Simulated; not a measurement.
# Lu4In4Rh4, PBE: a self-consistent calculation at fixed positions

Program: an electronic-structure code (development build), plane waves with its own PAW datasets. The cell is strained, with displaced atoms. It was generated, and needn't be a real material.

## Input

Lengths are in Å, energies in eV and positions fractional. Keys for the starting density, mixing and convergence are left out.

```yaml
crystal:
  lattice:
    - [7.051794, -0.055604, 0.020808]
    - [-0.033277, 4.276237, -0.001434]
    - [0.025568, -0.002945, 8.693557]
  atoms:
    - { symbol: Lu, position: [0.057405, 0.169805, 0.838538] }
    - { symbol: Lu, position: [0.474126, 0.703575, 0.312931] }
    - { symbol: Lu, position: [0.555348, 0.277243, 0.667528] }
    - { symbol: Lu, position: [0.967508, 0.728776, 0.12701] }
    - { symbol: In, position: [0.120572, 0.247939, 0.410871] }
    - { symbol: In, position: [0.37044, 0.707273, 0.960221] }
    - { symbol: In, position: [0.648112, 0.207002, 0.075261] }
    - { symbol: In, position: [0.858119, 0.764177, 0.555975] }
    - { symbol: Rh, position: [0.742204, 0.289405, 0.365648] }
    - { symbol: Rh, position: [0.702203, 0.69489, 0.838211] }
    - { symbol: Rh, position: [0.26131, 0.235636, 0.118321] }
    - { symbol: Rh, position: [0.260801, 0.788659, 0.635384] }
kpoints:
  mp_grid: { grid: [3, 4, 2], shift: [0.0, 0.0, 0.5] }
magnetization:
  spin_polarized: false
scf:
  occupations: { method: fermi_dirac }
  lower_state_search: "off"
hamiltonian:
  pseudopotentials: { kind: paw }
  xc: pbe
basis:
  ecutwfc: 420
```

## Result

- Free energy: -106939.1678 eV per cell, -8911.5973 eV per atom (its zero depends on the PAW datasets)
- Energy extrapolated to zero smearing: -106939.0641 eV per cell
- Valence electrons: 220
- k-points at the start of the run: 12
- Spin: not polarised

Electrons near each atom are the smooth valence density's integral over a sphere (radii in Å: Lu 1.40, In 1.40, Rh 1.40). The spheres may overlap, only waves up to 11 Å⁻¹ are summed, and the values aren't ionic charges.

| Atom | Electrons |
|---|---|
| Lu 1 | 22.82 |
| Lu 2 | 22.86 |
| Lu 3 | 22.94 |
| Lu 4 | 22.82 |
| In 5 | 11.51 |
| In 6 | 11.76 |
| In 7 | 11.64 |
| In 8 | 11.58 |
| Rh 9 | 16.35 |
| Rh 10 | 16.35 |
| Rh 11 | 16.40 |
| Rh 12 | 16.14 |

Long-wave Fourier components of the smooth valence density, as its integral over the cell times exp(-iG·r), in electrons:

| h k l | d, Å | Re | Im |
|---|---|---|---|
| 0 0 1 | 8.693 | 8.05 | 0.00 |
| 1 0 0 | 7.051 | -7.02 | 1.96 |
| 1 0 1 | 5.492 | 15.5 | -8.18 |
| 1 0 -1 | 5.460 | 17.2 | -8.44 |
| 0 0 2 | 4.347 | -16.5 | -7.29 |
| 0 1 0 | 4.276 | -4.65 | 1.00 |
| 0 1 -1 | 3.838 | -5.85 | -7.13 |
| 0 1 1 | 3.836 | 14.9 | 14.5 |
| 1 0 2 | 3.710 | 3.06 | -2.65 |
| 1 0 -2 | 3.691 | 25.8 | -4.14 |
| 1 -1 0 | 3.682 | 16.2 | -9.20 |
| 1 1 0 | 3.631 | 16.7 | -13.0 |
| 2 0 0 | 3.526 | 12.6 | -15.5 |
| 1 -1 1 | 3.395 | 25.5 | 10.6 |

This state isn't known to be the ground state.
